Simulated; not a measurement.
# K4Ga2In4, PBE: a self-consistent calculation at fixed positions

Program: an electronic-structure code (development build), plane waves with its own PAW datasets. The cell is a known structure type with other elements put in, then strained and with its atoms displaced. It was generated, and needn't be a real material.

## Input

Lengths are in Å, energies in eV and positions fractional. Keys for the starting density, mixing and convergence are left out.

```yaml
crystal:
  lattice:
    - [0.158355, -0.054973, 6.682952]
    - [6.745325, -3.685168, 3.531702]
    - [6.480967, 3.484685, -3.210252]
  atoms:
    - { symbol: K, position: [0.340429, 0.001336, 0.727747] }
    - { symbol: K, position: [0.640943, 0.001181, 0.28991] }
    - { symbol: K, position: [0.109944, 0.718014, 0.969041] }
    - { symbol: K, position: [0.79951, 0.338446, 0.923518] }
    - { symbol: Ga, position: [0.167752, 0.531861, 0.453494] }
    - { symbol: Ga, position: [0.717165, 0.49678, 0.466576] }
    - { symbol: In, position: [0.347226, 0.801372, 0.418973] }
    - { symbol: In, position: [0.684252, 0.190651, 0.55675] }
    - { symbol: In, position: [0.252139, 0.402678, 0.779665] }
    - { symbol: In, position: [0.828728, 0.51876, 0.205951] }
kpoints:
  mp_grid: { grid: [4, 3, 3], shift: [0.0, 0.0, 0.0] }
magnetization:
  spin_polarized: false
scf:
  occupations: { method: methfessel_paxton, width: 0.0101 }
  lower_state_search: "off"
hamiltonian:
  pseudopotentials: { kind: paw }
  xc: pbe
basis:
  ecutwfc: 420
```

## Result

- Free energy: -36105.7936 eV per cell, -3610.5794 eV per atom (its zero depends on the PAW datasets)
- Energy extrapolated to zero smearing: -36105.7936 eV per cell
- Valence electrons: 114
- k-points at the start of the run: 19
- Spin: not polarised

Electrons near each atom are the smooth valence density's integral over a sphere (radii in Å: K 1.40, Ga 1.40, In 1.40). The spheres may overlap, only waves up to 11 Å⁻¹ are summed, and the values aren't ionic charges.

| Atom | Electrons |
|---|---|
| K 1 | 7.88 |
| K 2 | 7.88 |
| K 3 | 7.86 |
| K 4 | 7.91 |
| Ga 5 | 12.29 |
| Ga 6 | 12.22 |
| In 7 | 11.50 |
| In 8 | 11.50 |
| In 9 | 11.64 |
| In 10 | 11.63 |

Long-wave Fourier components of the smooth valence density, as its integral over the cell times exp(-iG·r), in electrons:

| h k l | d, Å | Re | Im |
|---|---|---|---|
| 0 1 1 | 6.605 | 21.8 | 4.46 |
| 0 1 0 | 6.340 | -26.6 | -2.00 |
| 0 0 1 | 6.186 | -26.9 | -2.10 |
| 1 1 0 | 6.076 | 0.40 | -0.81 |
| 1 0 -1 | 5.848 | -3.87 | 0.74 |
| 1 1 -1 | 4.906 | 4.87 | -2.24 |
| 1 0 0 | 4.831 | -2.68 | 2.71 |
| 1 2 0 | 4.047 | 11.7 | 3.18 |
| 1 1 1 | 3.926 | -13.8 | 3.73 |
| 1 -1 -1 | 3.873 | 15.3 | -14.0 |
| 1 0 -2 | 3.838 | -8.17 | 6.38 |
| 0 2 1 | 3.794 | -22.3 | -3.30 |
| 1 2 1 | 3.759 | 0.73 | 0.56 |
| 0 1 2 | 3.696 | -22.2 | -2.98 |

This state isn't known to be the ground state.
